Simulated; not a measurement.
# PbS, r2SCAN: a self-consistent calculation at fixed positions

Program: an electronic-structure code (development build), plane waves with its own PAW datasets. The cell matches entry 9013403 of the Crystallography Open Database, at 0.992 times its volume per atom.

## Input

Lengths are in Å, energies in eV and positions fractional. Keys for the starting density, mixing and convergence are left out.

```yaml
crystal:
  lattice:
    - [0.0, 2.957552, 2.957552]
    - [2.957552, 0.0, 2.957552]
    - [2.957552, 2.957552, 0.0]
  atoms:
    - { symbol: Pb, position: [0.0, 0.0, 0.0] }
    - { symbol: S, position: [0.5, 0.5, 0.5] }
kpoints:
  mp_grid: { grid: [5, 5, 5], shift: [0.0, 0.0, 0.0] }
magnetization:
  spin_polarized: false
scf:
  occupations: { method: gaussian, width: 0.037 }
  lower_state_search: "off"
hamiltonian:
  pseudopotentials: { kind: paw }
  xc: r2scan
basis:
  ecutwfc: 500
```

## Result

- Free energy: -12828.0032 eV per cell, -6414.0016 eV per atom (its zero depends on the PAW datasets)
- Energy extrapolated to zero smearing: -12828.0032 eV per cell
- Valence electrons: 20
- k-points at the start of the run: 10
- Spin: not polarised

Electrons near each atom are the smooth valence density's integral over a sphere (radii in Å: Pb 1.40, S 1.32). The spheres may overlap, only waves up to 11 Å⁻¹ are summed, and the values aren't ionic charges.

| Atom | Electrons |
|---|---|
| Pb 1 | 11.85 |
| S 2 | 5.28 |

Long-wave Fourier components of the smooth valence density, as its integral over the cell times exp(-iG·r), in electrons:

| h k l | d, Å | Re | Im |
|---|---|---|---|
| 0 0 1 | 3.415 | 5.16 | 0.00 |
| 0 1 0 | 3.415 | 5.16 | 0.00 |
| 1 0 0 | 3.415 | 5.16 | 0.00 |
| 1 1 1 | 3.415 | 5.16 | 0.00 |
| 0 1 1 | 2.958 | 9.96 | 0.00 |
| 1 0 1 | 2.958 | 9.96 | 0.00 |
| 1 1 0 | 2.958 | 9.96 | 0.00 |
| 0 1 -1 | 2.091 | 5.59 | 0.00 |
| 1 0 -1 | 2.091 | 5.59 | 0.00 |
| 1 1 2 | 2.091 | 5.59 | 0.00 |
| 1 2 1 | 2.091 | 5.59 | 0.00 |
| 1 -1 0 | 2.091 | 5.59 | 0.00 |
| 2 1 1 | 2.091 | 5.59 | 0.00 |
| 0 1 2 | 1.784 | 3.12 | 0.00 |

This state isn't known to be the ground state.
